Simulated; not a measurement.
# Na2O2Hg, a composed functional: a self-consistent calculation at fixed positions

Program: an electronic-structure code (development build), plane waves with its own PAW datasets. The cell is disordered. It was generated, and needn't be a real material.

## Input

Lengths are in Å, energies in eV and positions fractional. Keys for the starting density, mixing and convergence are left out.

```yaml
crystal:
  lattice:
    - [4.27507, -0.281491, -0.221783]
    - [-0.017239, 5.330123, 0.744067]
    - [0.139355, 0.722077, 3.945746]
  atoms:
    - { symbol: Na, position: [0.12609, 0.586862, 0.145119] }
    - { symbol: Na, position: [0.473509, 0.071175, 0.34022] }
    - { symbol: O, position: [0.956457, 0.839896, 0.517961] }
    - { symbol: O, position: [0.169533, 0.258972, 0.797739] }
    - { symbol: Hg, position: [0.649571, 0.464587, 0.681805] }
kpoints:
  mp_grid: { grid: [4, 4, 5], shift: [0.0, 0.0, 0.5] }
magnetization:
  spin_polarized: false
scf:
  occupations: { method: fermi_dirac }
  lower_state_search: "off"
hamiltonian:
  pseudopotentials: { kind: paw }
  xc: { exchange: b88, correlation: pbe }
basis:
  ecutwfc: 420
```

## Result

- Free energy: -17967.5300 eV per cell, -3593.5060 eV per atom (its zero depends on the PAW datasets)
- Energy extrapolated to zero smearing: -17967.5213 eV per cell
- Valence electrons: 50
- k-points at the start of the run: 42
- Spin: not polarised

Electrons near each atom are the smooth valence density's integral over a sphere (radii in Å: Na 1.40, O 0.95, Hg 1.40). The spheres may overlap, only waves up to 11 Å⁻¹ are summed, and the values aren't ionic charges.

| Atom | Electrons |
|---|---|
| Na 1 | 8.32 |
| Na 2 | 8.31 |
| O 3 | 5.44 |
| O 4 | 5.43 |
| Hg 5 | 18.57 |

Long-wave Fourier components of the smooth valence density, as the integral over the cell of the density times exp(-iG·r), in electrons:

| h k l | d, Å | Re | Im |
|---|---|---|---|
| 0 1 0 | 5.097 | -13.1 | -3.81 |
| 1 0 0 | 4.278 | -3.43 | 2.71 |
| 0 0 1 | 3.811 | -9.20 | 7.02 |
| 0 1 1 | 3.648 | 3.34 | -13.8 |
| 1 -1 0 | 3.396 | 0.76 | -15.5 |
| 1 1 0 | 3.169 | -1.16 | 2.53 |
| 1 -1 -1 | 2.854 | -11.2 | -6.61 |
| 1 0 -1 | 2.852 | 15.6 | -6.38 |
| 1 0 1 | 2.839 | -4.11 | -10.7 |
| 1 1 1 | 2.704 | 11.0 | 12.2 |
| 0 1 -1 | 2.677 | -10.1 | 10.4 |
| 0 2 0 | 2.549 | 10.9 | -1.70 |
| 0 2 1 | 2.513 | -17.1 | -6.65 |
| 1 -1 1 | 2.304 | 0.58 | 24.2 |

This state isn't known to be the ground state.
